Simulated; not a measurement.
# I5BrCu4Cs2, PBE: a self-consistent calculation at fixed positions

Program: an electronic-structure code (development build), plane waves with its own PAW datasets. The cell is a crystal's, with a point defect. It was generated, and needn't be a real material.

## Input

Lengths are in Å, energies in eV and positions fractional. Keys for the starting density, mixing and convergence are left out.

```yaml
crystal:
  lattice:
    - [5.054184, 6.293222, 0.049001]
    - [5.118467, -6.344587, 0.010716]
    - [-0.034517, -0.017682, -5.824916]
  atoms:
    - { symbol: I, position: [0.608684, 0.822782, 0.732756] }
    - { symbol: I, position: [0.394572, 0.146077, 0.301757] }
    - { symbol: I, position: [0.872062, 0.619345, 0.247846] }
    - { symbol: I, position: [0.164544, 0.389556, 0.766708] }
    - { symbol: Br, position: [0.14197, 0.884224, 0.75377] }
    - { symbol: I, position: [0.869686, 0.088606, 0.227634] }
    - { symbol: Cu, position: [0.852875, 0.881618, 0.983728] }
    - { symbol: Cu, position: [0.154245, 0.116483, 0.523964] }
    - { symbol: Cu, position: [0.12944, 0.130226, 0.008365] }
    - { symbol: Cu, position: [0.864073, 0.835409, 0.483597] }
    - { symbol: Cs, position: [0.662196, 0.319095, 0.750177] }
    - { symbol: Cs, position: [0.351822, 0.683465, 0.243038] }
kpoints:
  mp_grid: { grid: [3, 3, 3], shift: [0.0, 0.0, 0.5] }
magnetization:
  spin_polarized: false
scf:
  occupations: { method: fermi_dirac }
  lower_state_search: "off"
hamiltonian:
  pseudopotentials: { kind: paw }
  xc: pbe
basis:
  ecutwfc: 420
```

## Result

- Free energy: -78195.3525 eV per cell, -6516.2794 eV per atom (its zero depends on the PAW datasets)
- Energy extrapolated to zero smearing: -78195.3525 eV per cell
- Valence electrons: 186
- k-points at the start of the run: 14
- Spin: not polarised

Electrons near each atom are the smooth valence density's integral over a sphere (radii in Å: I 1.40, Br 1.40, Cu 1.40, Cs 1.40). The spheres may overlap, only waves up to 11 Å⁻¹ are summed, and the values aren't ionic charges.

| Atom | Electrons |
|---|---|
| I 1 | 15.26 |
| I 2 | 15.25 |
| I 3 | 15.30 |
| I 4 | 15.19 |
| Br 5 | 6.21 |
| I 6 | 15.41 |
| Cu 7 | 19.00 |
| Cu 8 | 18.79 |
| Cu 9 | 18.67 |
| Cu 10 | 18.85 |
| Cs 11 | 6.69 |
| Cs 12 | 6.69 |

Long-wave Fourier components of the smooth valence density, as its integral over the cell times exp(-iG·r), in electrons:

| h k l | d, Å | Re | Im |
|---|---|---|---|
| 0 1 0 | 7.963 | 53.2 | 0.70 |
| 1 0 0 | 7.885 | 46.2 | 5.00 |
| 1 -1 0 | 6.319 | 71.0 | 4.46 |
| 0 0 1 | 5.824 | -1.88 | -6.58 |
| 1 1 0 | 5.086 | -33.6 | 2.98 |
| 1 0 -1 | 4.714 | -2.94 | 11.8 |
| 0 1 -1 | 4.713 | 3.32 | 4.80 |
| 0 1 1 | 4.689 | -3.36 | -11.9 |
| 1 0 1 | 4.656 | 18.6 | -3.73 |
| 1 -1 -1 | 4.296 | 25.5 | 12.1 |
| 1 -1 1 | 4.269 | -24.1 | 19.1 |
| 0 2 0 | 3.982 | -13.5 | -11.0 |
| 2 0 0 | 3.942 | -19.2 | 10.2 |
| 1 -2 0 | 3.906 | 50.3 | 0.51 |

This state isn't known to be the ground state.
